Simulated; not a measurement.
# C2N2H6, r2SCAN0: a self-consistent calculation at fixed positions

Program: an electronic-structure code (development build), plane waves with its own PAW datasets. The system is an isolated atom, molecule or cluster in a periodic box.

## Input

Lengths are in Å, energies in eV and positions fractional. Keys for the starting density, mixing and convergence are left out.

```yaml
crystal:
  lattice:
    - [14.353917, 0.0, 0.0]
    - [0.0, 13.270044, 0.0]
    - [0.0, 0.0, 13.268773]
  atoms:
    - { symbol: C, position: [0.423258279, 0.463244951, 0.454992978] }
    - { symbol: C, position: [0.480254265, 0.52580555, 0.530302347] }
    - { symbol: "N", position: [0.571033341, 0.477540833, 0.548101851] }
    - { symbol: "N", position: [0.631082373, 0.478953706, 0.481203982] }
    - { symbol: H, position: [0.368917627, 0.508449833, 0.424725563] }
    - { symbol: H, position: [0.395995774, 0.399050161, 0.495185205] }
    - { symbol: H, position: [0.469426478, 0.439735941, 0.399088372] }
    - { symbol: H, position: [0.489380208, 0.600949839, 0.498401181] }
    - { symbol: H, position: [0.440985557, 0.531537217, 0.600911628] }
    - { symbol: H, position: [0.616858949, 0.510684771, 0.412354814] }
kpoints:
  mp_grid: { grid: [1, 1, 1], shift: [0, 0, 0] }
magnetization:
  spin_polarized: false
scf:
  occupations: { method: fermi_dirac }
hamiltonian:
  pseudopotentials: { kind: paw }
  xc: r2scan0
basis:
  ecutwfc: 500
```

## Result

- Free energy: -1366.9312 eV per cell, -136.6931 eV per atom (its zero depends on the PAW datasets)
- Valence electrons: 24
- k-points at the start of the run: 1
- Spin: not polarised

Electrons near each atom are the smooth valence density's integral over a sphere (radii in Å: C 1.06, N 1.02, H 0.66). The spheres may overlap, only waves up to 11 Å⁻¹ are summed, and the values aren't ionic charges.

| Atom | Electrons |
|---|---|
| C 1 | 4.73 |
| C 2 | 4.72 |
| N 3 | 5.51 |
| N 4 | 5.51 |
| H 5 | 0.91 |
| H 6 | 0.90 |
| H 7 | 0.95 |
| H 8 | 0.89 |
| H 9 | 0.88 |
| H 10 | 0.96 |

Long-wave Fourier components of the smooth valence density, as its integral over the cell times exp(-iG·r), in electrons:

| h k l | d, Å | Re | Im |
|---|---|---|---|
| 1 0 0 | 14.354 | -20.0 | 2.32 |
| 0 1 0 | 13.270 | -22.7 | -1.77 |
| 0 0 1 | 13.269 | -22.3 | -0.34 |
| 1 1 0 | 9.744 | 19.1 | -1.15 |
| 1 -1 0 | 9.744 | 18.7 | -3.65 |
| 1 0 1 | 9.743 | 18.0 | -2.36 |
| 1 0 -1 | 9.743 | 19.2 | -2.27 |
| 0 1 1 | 9.383 | 20.6 | 1.93 |
| 0 1 -1 | 9.383 | 21.6 | 1.36 |
| 1 1 1 | 7.854 | -16.7 | 1.59 |
| 1 1 -1 | 7.854 | -18.8 | 0.90 |
| 1 -1 1 | 7.854 | -17.3 | 3.34 |
| 1 -1 -1 | 7.854 | -17.5 | 3.71 |
| 2 0 0 | 7.177 | 10.7 | -2.45 |

This state isn't known to be the ground state.
